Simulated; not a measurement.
# F6AgSn, PBE: a self-consistent calculation at fixed positions

Program: an electronic-structure code (development build), plane waves with its own PAW datasets. The cell is strained, with displaced atoms. It was generated, and needn't be a real material.

## Input

Lengths are in Å, energies in eV and positions fractional. Keys for the starting density, mixing and convergence are left out.

```yaml
crystal:
  lattice:
    - [5.268567, 0.011183, -0.073223]
    - [-2.550534, 4.766252, 0.025198]
    - [-0.005419, -2.856626, 5.075589]
  atoms:
    - { symbol: F, position: [0.23409, 0.874712, 0.751034] }
    - { symbol: F, position: [0.750193, 0.168405, 0.266446] }
    - { symbol: F, position: [0.553122, 0.41393, 0.709909] }
    - { symbol: F, position: [0.430762, 0.507252, 0.244748] }
    - { symbol: F, position: [0.83434, 0.151312, 0.725824] }
    - { symbol: F, position: [0.12749, 0.897654, 0.253081] }
    - { symbol: Ag, position: [0.037444, 0.992901, 0.022252] }
    - { symbol: Sn, position: [0.54546, 0.05945, 0.530834] }
kpoints:
  mp_grid: { grid: [4, 4, 4], shift: [0.5, 0.5, 0.0] }
magnetization:
  spin_polarized: false
scf:
  occupations: { method: fermi_dirac }
  lower_state_search: "off"
hamiltonian:
  pseudopotentials: { kind: paw }
  xc: pbe
basis:
  ecutwfc: 420
```

## Result

- Free energy: -18458.3938 eV per cell, -2307.2992 eV per atom (its zero depends on the PAW datasets)
- Energy extrapolated to zero smearing: -18458.3224 eV per cell
- Valence electrons: 75
- k-points at the start of the run: 32
- Spin: not polarised

Electrons near each atom are the smooth valence density's integral over a sphere (radii in Å: F 0.96, Ag 1.40, Sn 1.40). The spheres may overlap, only waves up to 11 Å⁻¹ are summed, and the values aren't ionic charges.

| Atom | Electrons |
|---|---|
| F 1 | 6.71 |
| F 2 | 6.68 |
| F 3 | 6.85 |
| F 4 | 6.60 |
| F 5 | 6.97 |
| F 6 | 6.79 |
| Ag 7 | 18.43 |
| Sn 8 | 13.93 |

Long-wave Fourier components of the smooth valence density, as its integral over the cell times exp(-iG·r), in electrons:

| h k l | d, Å | Re | Im |
|---|---|---|---|
| 0 0 1 | 5.069 | 2.07 | -0.47 |
| 1 0 0 | 4.479 | 1.48 | -0.34 |
| 0 1 -1 | 4.467 | 2.88 | 5.70 |
| 1 -1 0 | 4.420 | 2.96 | -9.27 |
| 0 1 0 | 4.153 | 28.3 | -8.20 |
| 1 0 -1 | 3.922 | 26.5 | -3.62 |
| 1 -1 1 | 3.860 | 26.2 | -10.1 |
| 1 0 1 | 2.981 | 17.5 | -10.6 |
| 1 -1 -1 | 2.973 | 16.8 | 3.72 |
| 0 1 -2 | 2.885 | 17.0 | 5.55 |
| 1 1 -1 | 2.744 | 10.5 | -4.19 |
| 1 -2 1 | 2.696 | 3.63 | -3.92 |
| 0 1 1 | 2.638 | 7.28 | 5.42 |
| 2 -1 0 | 2.634 | -2.79 | -11.3 |

This state isn't known to be the ground state.
